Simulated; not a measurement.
# LuF3Co, a composed functional: a self-consistent calculation at fixed positions

Program: an electronic-structure code (development build), plane waves with its own PAW datasets. The cell is a known structure type with other elements put in, then strained and with its atoms displaced. It was generated, and needn't be a real material.

## Input

Lengths are in Å, energies in eV and positions fractional. Keys for the starting density, mixing and convergence are left out.

```yaml
crystal:
  lattice:
    - [3.88146, -0.042269, -0.052567]
    - [-0.042269, 3.814468, 0.016812]
    - [-0.052567, 0.016812, 3.883925]
  atoms:
    - { symbol: Lu, position: [0.005636, 0.004643, 0.99946] }
    - { symbol: F, position: [0.004139, 0.499638, 0.503831] }
    - { symbol: F, position: [0.48685, 0.992408, 0.507682] }
    - { symbol: F, position: [0.5006, 0.492032, 0.9936] }
    - { symbol: Co, position: [0.508847, 0.470482, 0.508347], spin: 3.0 }
kpoints:
  mp_grid: { grid: [3, 3, 3], shift: [0, 0, 0] }
magnetization:
  spin_polarized: true
scf:
  occupations: { method: fermi_dirac, width: 0.0663 }
  lower_state_search: full
hamiltonian:
  pseudopotentials: { kind: paw }
  xc: { preset: r2scan0, exx: 0.282 }
basis:
  ecutwfc: 500
```

## Result

- Free energy: -22295.9150 eV per cell, -4459.1830 eV per atom (its zero depends on the PAW datasets)
- Energy extrapolated to zero smearing: -22295.9150 eV per cell
- Valence electrons: 63
- Spin: collinear
- Total spin moment of the cell: about 2.3 μB

Electrons near each atom are the smooth valence density's integral over a sphere (radii in Å: Lu 1.40, F 0.96, Co 1.39). The spheres may overlap, only waves up to 11 Å⁻¹ are summed, and the values aren't ionic charges. The spin moments are the program's own, from other spheres that don't overlap.

| Atom | Electrons | Spin moment, μB |
|---|---|---|
| Lu 1 | 22.57 | 0.13 |
| F 2 | 6.83 | 0.06 |
| F 3 | 6.86 | 0.03 |
| F 4 | 6.83 | 0.06 |
| Co 5 | 17.82 | 1.79 |

Long-wave Fourier components of the smooth valence density, as its integral over the cell times exp(-iG·r), in electrons:

| h k l | d, Å | Re | Im |
|---|---|---|---|
| 0 0 1 | 3.883 | -0.82 | 1.49 |
| 1 0 0 | 3.880 | -0.82 | -0.54 |
| 0 1 0 | 3.814 | -0.69 | -3.19 |
| 1 0 -1 | 2.782 | 23.4 | 0.25 |
| 1 -1 0 | 2.750 | 22.9 | -3.34 |
| 0 1 1 | 2.732 | 23.0 | 0.62 |
| 0 1 -1 | 2.710 | 22.7 | 1.91 |
| 1 0 1 | 2.708 | 23.0 | -1.57 |
| 1 1 0 | 2.691 | 22.8 | 0.21 |
| 1 -1 -1 | 2.271 | 17.1 | 1.85 |
| 1 1 -1 | 2.225 | 16.7 | -2.06 |
| 1 -1 1 | 2.218 | 17.0 | 2.70 |
| 1 1 1 | 2.198 | 16.4 | -1.12 |
| 0 0 2 | 1.941 | 33.4 | -1.17 |

This state isn't known to be the ground state. A hybrid can settle in a wrong state on a partly filled d or f shell, so these values are doubtful.
